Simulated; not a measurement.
# Ni4Sb4S4, r2SCAN: a self-consistent calculation at fixed positions

Program: an electronic-structure code (development build), plane waves with its own PAW datasets. The cell matches entry 1544687 of the Crystallography Open Database, at 0.972 times its volume per atom.

## Input

Lengths are in Å, energies in eV and positions fractional. Keys for the starting density, mixing and convergence are left out.

```yaml
crystal:
  lattice:
    - [5.82606472, 0.0, 0.0]
    - [0.0, 5.82606472, 0.0]
    - [0.0, 0.0, 5.82606472]
  atoms:
    - { symbol: Ni, position: [0.976, 0.976, 0.976] }
    - { symbol: Ni, position: [0.524, 0.024, 0.476] }
    - { symbol: Ni, position: [0.476, 0.524, 0.024] }
    - { symbol: Ni, position: [0.024, 0.476, 0.524] }
    - { symbol: Sb, position: [0.375, 0.125, 0.875] }
    - { symbol: Sb, position: [0.125, 0.875, 0.375] }
    - { symbol: Sb, position: [0.875, 0.375, 0.125] }
    - { symbol: Sb, position: [0.625, 0.625, 0.625] }
    - { symbol: S, position: [0.39, 0.39, 0.39] }
    - { symbol: S, position: [0.11, 0.61, 0.89] }
    - { symbol: S, position: [0.89, 0.11, 0.61] }
    - { symbol: S, position: [0.61, 0.89, 0.11] }
kpoints:
  mp_grid: { grid: [3, 3, 3], shift: [0.0, 0.0, 0.0] }
magnetization:
  spin_polarized: false
scf:
  occupations: { method: fermi_dirac, width: 0.0364 }
  lower_state_search: "off"
hamiltonian:
  pseudopotentials: { kind: paw }
  xc: r2scan
basis:
  ecutwfc: 500
```

## Result

- Free energy: -53004.4356 eV per cell, -4417.0363 eV per atom (its zero depends on the PAW datasets)
- Energy extrapolated to zero smearing: -53004.4284 eV per cell
- Valence electrons: 156
- k-points at the start of the run: 4
- Spin: not polarised

Electrons near each atom are the smooth valence density's integral over a sphere (radii in Å: Ni 1.38, Sb 1.40, S 1.32). The spheres may overlap, only waves up to 11 Å⁻¹ are summed, and the values aren't ionic charges.

| Atom | Electrons |
|---|---|
| Ni 1 | 18.01 |
| Ni 2 | 18.01 |
| Ni 3 | 18.01 |
| Ni 4 | 18.01 |
| Sb 5 | 13.26 |
| Sb 6 | 13.26 |
| Sb 7 | 13.26 |
| Sb 8 | 13.26 |
| S 9 | 5.58 |
| S 10 | 5.58 |
| S 11 | 5.58 |
| S 12 | 5.58 |

Long-wave Fourier components of the smooth valence density, as its integral over the cell times exp(-iG·r), in electrons:

| h k l | d, Å | Re | Im |
|---|---|---|---|
| 0 1 1 | 4.120 | 0.00 | -5.27 |
| 0 1 -1 | 4.120 | 0.00 | -5.27 |
| 1 0 1 | 4.120 | 0.00 | -5.27 |
| 1 0 -1 | 4.120 | 0.00 | 5.27 |
| 1 1 0 | 4.120 | 0.00 | -5.27 |
| 1 -1 0 | 4.120 | 0.00 | -5.27 |
| 1 1 1 | 3.364 | 36.3 | -10.7 |
| 1 1 -1 | 3.364 | 36.3 | 10.7 |
| 1 -1 1 | 3.364 | 36.3 | 10.7 |
| 1 -1 -1 | 3.364 | 36.3 | -10.7 |
| 0 0 2 | 2.913 | 53.4 | 0.00 |
| 0 2 0 | 2.913 | 53.4 | 0.00 |
| 2 0 0 | 2.913 | 53.4 | 0.00 |
| 0 1 2 | 2.606 | 0.00 | 30.7 |

This state isn't known to be the ground state.
